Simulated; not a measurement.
# H3LiNd, RPBE with spin-orbit coupling: a self-consistent calculation at fixed positions

Program: an electronic-structure code (development build), plane waves with its own PAW datasets. The cell is a known structure type with other elements put in, at an estimated volume. It was generated, and needn't be a real material.

## Input

Lengths are in Å, energies in eV and positions fractional. Keys for the starting density, mixing and convergence are left out.

```yaml
crystal:
  lattice:
    - [3.790609, 0.0, 0.0]
    - [0.0, 3.790609, 0.0]
    - [0.0, 0.0, 3.790609]
  atoms:
    - { symbol: H, position: [0.5, 0.0, 0.0] }
    - { symbol: H, position: [0.0, 0.5, 0.0] }
    - { symbol: H, position: [0.0, 0.0, 0.5] }
    - { symbol: Li, position: [0.0, 0.0, 0.0] }
    - { symbol: Nd, position: [0.5, 0.5, 0.5], spin: 3, spin_axis: [-0.77287, -0.56212, -0.29442] }
kpoints:
  mp_grid: { grid: [5, 5, 5], shift: [0.5, 0.5, 0.5] }
magnetization:
  noncollinear: true
  spin_orbit: true
scf:
  occupations: { method: fermi_dirac }
hamiltonian:
  pseudopotentials: { kind: paw_fr }
  xc: rpbe
basis:
  ecutwfc: 420
```

## Result

- Free energy: -7604.0950 eV per cell, -1520.8190 eV per atom (its zero depends on the PAW datasets)
- Energy extrapolated to zero smearing: -7604.0479 eV per cell
- Valence electrons: 20
- k-points at the start of the run: 63
- Spin: spinor wavefunctions
- Total spin moment of the cell: about (-2.8, -2.4, -1.4) μB

Electrons near each atom are the smooth valence density's integral over a sphere (radii in Å: H 0.66, Li 1.40, Nd 1.40). The spheres may overlap, only waves up to 11 Å⁻¹ are summed, and the values aren't ionic charges. The spin moments are the program's own, under a smooth weight round each atom that overlaps its neighbours', so an atom can show some of a neighbour's spin and they needn't add up to the total.

| Atom | Electrons | Spin moment (x, y, z), μB |
|---|---|---|
| H 1 | 0.65 | -0.04, -0.03, -0.02 |
| H 2 | 0.65 | -0.04, -0.03, -0.02 |
| H 3 | 0.65 | -0.04, -0.03, -0.02 |
| Li 4 | 3.12 | -0.01, -0.01, -0.01 |
| Nd 5 | 11.56 | -2.35, -2.01, -1.21 |

Long-wave Fourier components of the smooth valence density, as its integral over the cell times exp(-iG·r), in electrons:

| h k l | d, Å | Re | Im |
|---|---|---|---|
| 0 0 1 | 3.791 | -5.46 | 0.00 |
| 0 1 0 | 3.791 | -5.46 | 0.00 |
| 1 0 0 | 3.791 | -5.46 | 0.00 |
| 0 1 1 | 2.680 | 6.80 | 0.00 |
| 0 1 -1 | 2.680 | 6.80 | 0.00 |
| 1 0 1 | 2.680 | 6.80 | 0.00 |
| 1 0 -1 | 2.680 | 6.80 | 0.00 |
| 1 1 0 | 2.680 | 6.80 | 0.00 |
| 1 -1 0 | 2.680 | 6.80 | 0.00 |
| 1 1 1 | 2.188 | -4.10 | 0.00 |
| 1 1 -1 | 2.188 | -4.10 | 0.00 |
| 1 -1 1 | 2.188 | -4.10 | 0.00 |
| 1 -1 -1 | 2.188 | -4.10 | 0.00 |
| 0 0 2 | 1.895 | 5.64 | 0.00 |

This state isn't known to be the ground state. An open f shell has many self-consistent states, and a run often ends in a higher one.
